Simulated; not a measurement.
# Gd3Ag3Ge3, PBE: a self-consistent calculation at fixed positions

Program: an electronic-structure code (development build), plane waves with its own PAW datasets. The cell matches entry 1509361 of the Crystallography Open Database, at 1.027 times its volume per atom.

## Input

Lengths are in Å, energies in eV and positions fractional. Keys for the starting density, mixing and convergence are left out.

```yaml
crystal:
  lattice:
    - [7.22958605, 0.0, 0.0]
    - [-3.61479303, 6.26100677, 0.0]
    - [0.0, 0.0, 4.27202812]
  atoms:
    - { symbol: Gd, position: [0.41674, 0.0, 0.0], spin: 7.0 }
    - { symbol: Gd, position: [0.58326, 0.58326, 0.0], spin: -7.0 }
    - { symbol: Gd, position: [0.0, 0.41674, 0.0], spin: 7.0 }
    - { symbol: Ag, position: [0.75131, 0.0, 0.5], spin: 0.0 }
    - { symbol: Ag, position: [0.24869, 0.24869, 0.5], spin: 0.0 }
    - { symbol: Ag, position: [0.0, 0.75131, 0.5], spin: 0.0 }
    - { symbol: Ge, position: [0.6667, 0.3333, 0.5], spin: 0.0 }
    - { symbol: Ge, position: [0.3333, 0.6667, 0.5], spin: 0.0 }
    - { symbol: Ge, position: [0.0, 0.0, 0.0], spin: 0.0 }
kpoints:
  mp_grid: { grid: [3, 3, 4], shift: [0.0, 0.0, 0.5] }
magnetization:
  spin_polarized: true
scf:
  occupations: { method: fermi_dirac }
hamiltonian:
  pseudopotentials: { kind: paw }
  xc: pbe
basis:
  ecutwfc: 420
```

## Result

- Free energy: -63659.2078 eV per cell, -7073.2453 eV per atom (its zero depends on the PAW datasets)
- Energy extrapolated to zero smearing: -63659.1654 eV per cell
- Valence electrons: 153
- k-points at the start of the run: 8
- Spin: collinear
- Total spin moment of the cell: about 7.0 μB

Electrons near each atom are the smooth valence density's integral over a sphere (radii in Å: Gd 1.40, Ag 1.40, Ge 1.40). The spheres may overlap, only waves up to 11 Å⁻¹ are summed, and the values aren't ionic charges. The spin moments are the program's own, from other spheres that don't overlap.

| Atom | Electrons | Spin moment, μB |
|---|---|---|
| Gd 1 | 15.70 | 6.96 |
| Gd 2 | 15.70 | -6.97 |
| Gd 3 | 15.70 | 6.96 |
| Ag 4 | 18.06 | -0.01 |
| Ag 5 | 18.06 | 0.00 |
| Ag 6 | 18.06 | -0.01 |
| Ge 7 | 13.11 | -0.02 |
| Ge 8 | 13.11 | -0.02 |
| Ge 9 | 13.00 | -0.01 |

Long-wave Fourier components of the smooth valence density, as its integral over the cell times exp(-iG·r), in electrons:

| h k l | d, Å | Re | Im |
|---|---|---|---|
| 0 1 0 | 6.261 | 6.09 | 0.00 |
| 1 0 0 | 6.261 | 6.09 | 0.00 |
| 1 -1 0 | 6.261 | 6.08 | 0.00 |
| 0 0 1 | 4.272 | -17.8 | 0.00 |
| 1 1 0 | 3.615 | 3.47 | 5.83 |
| 2 -1 0 | 3.615 | 3.46 | -5.83 |
| 1 -2 0 | 3.615 | 3.46 | 5.83 |
| 0 1 1 | 3.529 | -1.71 | 0.00 |
| 0 1 -1 | 3.529 | -1.71 | 0.00 |
| 1 0 1 | 3.529 | -1.71 | 0.00 |
| 1 0 -1 | 3.529 | -1.71 | 0.00 |
| 1 -1 1 | 3.529 | -1.69 | 0.00 |
| 1 -1 -1 | 3.529 | -1.69 | 0.00 |
| 0 2 0 | 3.131 | 8.41 | 0.00 |

This state isn't known to be the ground state.
